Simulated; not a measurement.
# Te4CdAl2F6TiK2, a composed functional: a self-consistent calculation at fixed positions

Program: an electronic-structure code (development build), plane waves with its own PAW datasets. The cell is a stack of two films. It was generated, and needn't be a real material.

## Input

Lengths are in Å, energies in eV and positions fractional. Keys for the starting density, mixing and convergence are left out.

```yaml
crystal:
  lattice:
    - [6.150941, 0.027861, -0.092259]
    - [-3.103396, -5.865513, 0.107719]
    - [-0.170096, -0.113279, 10.366477]
  atoms:
    - { symbol: Te, position: [0.512787, 0.606025, 0.344095] }
    - { symbol: Te, position: [0.238811, 0.085438, 0.488154] }
    - { symbol: Te, position: [0.084798, 0.807946, 0.030381] }
    - { symbol: Te, position: [0.831056, 0.243112, 0.211834] }
    - { symbol: Cd, position: [0.37882, 0.906264, 0.267948] }
    - { symbol: Al, position: [0.67879, 0.497637, 0.115089] }
    - { symbol: Al, position: [0.807163, 0.736259, 0.535625] }
    - { symbol: F, position: [0.004514, 0.42103, 0.665308] }
    - { symbol: F, position: [0.482187, 0.416957, 0.648228] }
    - { symbol: F, position: [0.010797, 0.976341, 0.660582] }
    - { symbol: F, position: [0.299531, 0.109752, 0.828655] }
    - { symbol: F, position: [0.279644, 0.526627, 0.831433] }
    - { symbol: F, position: [0.855635, 0.087952, 0.810982] }
    - { symbol: Ti, position: [0.125427, 0.256837, 0.906131] }
    - { symbol: K, position: [0.798389, 0.545656, 0.812192] }
    - { symbol: K, position: [0.468815, 0.938177, 0.658861] }
kpoints:
  mp_grid: { grid: [4, 3, 2], shift: [0.0, 0.0, 0.0] }
magnetization:
  spin_polarized: false
scf:
  occupations: { method: fermi_dirac }
  lower_state_search: "off"
hamiltonian:
  pseudopotentials: { kind: paw }
  xc:
    exchange: { pbe: { weight: 1.0, kappa: 0.828, mu: 0.1578 } }
    correlation: lda
basis:
  ecutwfc: 420
```

## Result

- Free energy: -47738.8444 eV per cell, -2983.6778 eV per atom (its zero depends on the PAW datasets)
- Energy extrapolated to zero smearing: -47738.7158 eV per cell
- Valence electrons: 162
- k-points at the start of the run: 14
- Spin: not polarised

Electrons near each atom are the smooth valence density's integral over a sphere (radii in Å: Te 1.40, Cd 1.40, Al 1.40, F 0.96, Ti 1.40, K 1.40). The spheres may overlap, only waves up to 11 Å⁻¹ are summed, and the values aren't ionic charges.

| Atom | Electrons |
|---|---|
| Te 1 | 14.25 |
| Te 2 | 14.16 |
| Te 3 | 14.24 |
| Te 4 | 14.20 |
| Cd 5 | 18.85 |
| Al 6 | 2.10 |
| Al 7 | 2.01 |
| F 8 | 6.66 |
| F 9 | 6.65 |
| F 10 | 6.72 |
| F 11 | 6.69 |
| F 12 | 6.73 |
| F 13 | 6.73 |
| Ti 14 | 11.72 |
| K 15 | 7.98 |
| K 16 | 7.94 |

Long-wave Fourier components of the smooth valence density, as its integral over the cell times exp(-iG·r), in electrons:

| h k l | d, Å | Re | Im |
|---|---|---|---|
| 0 0 1 | 10.361 | -1.90 | 5.28 |
| 0 1 0 | 5.850 | 17.4 | -5.14 |
| 1 -1 0 | 5.463 | -0.53 | -7.47 |
| 1 0 0 | 5.423 | 2.47 | -26.6 |
| 0 0 2 | 5.181 | -30.4 | 9.55 |
| 0 1 1 | 5.141 | 11.1 | -7.92 |
| 0 1 -1 | 5.049 | -22.0 | 8.46 |
| 1 -1 -1 | 4.909 | -11.5 | -22.5 |
| 1 0 -1 | 4.840 | 21.1 | -17.8 |
| 1 0 1 | 4.770 | 30.2 | 25.3 |
| 1 -1 1 | 4.759 | -9.12 | 24.7 |
| 0 1 2 | 3.920 | 3.65 | -2.58 |
| 0 1 -2 | 3.838 | 3.94 | 11.7 |
| 1 -1 -2 | 3.832 | 38.5 | -41.3 |

This state isn't known to be the ground state.
